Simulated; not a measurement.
# Ce4Se3O4, PBE: a self-consistent calculation at fixed positions

Program: an electronic-structure code (development build), plane waves with its own PAW datasets. The cell is strained, with displaced atoms. It was generated, and needn't be a real material.

## Input

Lengths are in Å, energies in eV and positions fractional. Keys for the starting density, mixing and convergence are left out.

```yaml
crystal:
  lattice:
    - [-8.648229, -0.009396, -0.022671]
    - [-0.004468, -4.10353, -0.018912]
    - [0.0195, 2.082057, 6.471595]
  atoms:
    - { symbol: Ce, position: [0.010233, 0.00372, 0.002639] }
    - { symbol: Ce, position: [0.521927, 0.018779, 0.039457] }
    - { symbol: Ce, position: [0.7607, 0.715461, 0.382644] }
    - { symbol: Ce, position: [0.223613, 0.694915, 0.391839] }
    - { symbol: Se, position: [0.647073, 0.334948, 0.691659] }
    - { symbol: Se, position: [0.363806, 0.340023, 0.691825] }
    - { symbol: Se, position: [0.992942, 0.307676, 0.614533] }
    - { symbol: O, position: [0.758947, 0.068657, 0.180647] }
    - { symbol: O, position: [0.24694, 0.074559, 0.170553] }
    - { symbol: O, position: [0.991667, 0.603489, 0.17507] }
    - { symbol: O, position: [0.509615, 0.638671, 0.224459] }
kpoints:
  mp_grid: { grid: [2, 5, 3], shift: [0.0, 0.0, 0.0] }
magnetization:
  spin_polarized: false
scf:
  occupations: { method: fermi_dirac }
  lower_state_search: "off"
hamiltonian:
  pseudopotentials: { kind: paw }
  xc: pbe
basis:
  ecutwfc: 420
```

## Result

- Free energy: -44998.6487 eV per cell, -4090.7862 eV per atom (its zero depends on the PAW datasets)
- Energy extrapolated to zero smearing: -44998.1385 eV per cell
- Valence electrons: 120
- k-points at the start of the run: 16
- Spin: not polarised

Electrons near each atom are the smooth valence density's integral over a sphere (radii in Å: Ce 1.40, Se 1.40, O 0.95). The spheres may overlap, only waves up to 11 Å⁻¹ are summed, and the values aren't ionic charges.

| Atom | Electrons |
|---|---|
| Ce 1 | 9.34 |
| Ce 2 | 9.36 |
| Ce 3 | 9.36 |
| Ce 4 | 9.26 |
| Se 5 | 15.08 |
| Se 6 | 15.05 |
| Se 7 | 15.03 |
| O 8 | 5.69 |
| O 9 | 5.63 |
| O 10 | 5.68 |
| O 11 | 5.64 |

Long-wave Fourier components of the smooth valence density, as its integral over the cell times exp(-iG·r), in electrons:

| h k l | d, Å | Re | Im |
|---|---|---|---|
| 1 0 0 | 8.648 | -0.98 | 2.84 |
| 0 0 1 | 6.462 | -8.59 | 1.20 |
| 1 0 -1 | 5.190 | -4.11 | 6.33 |
| 1 0 1 | 5.163 | -3.12 | -6.37 |
| 2 0 0 | 4.324 | 7.70 | -2.43 |
| 0 1 -1 | 3.921 | -13.1 | 22.2 |
| 0 1 0 | 3.901 | -6.32 | -19.1 |
| 2 0 -1 | 3.603 | 13.5 | -10.9 |
| 2 0 1 | 3.585 | 9.54 | 6.73 |
| 1 1 -1 | 3.576 | 3.33 | -4.27 |
| 1 -1 1 | 3.567 | 5.97 | -0.05 |
| 1 1 0 | 3.556 | 3.17 | 3.06 |
| 1 -1 0 | 3.555 | 2.56 | -1.87 |
| 0 0 2 | 3.231 | -16.9 | -32.0 |

This state isn't known to be the ground state.
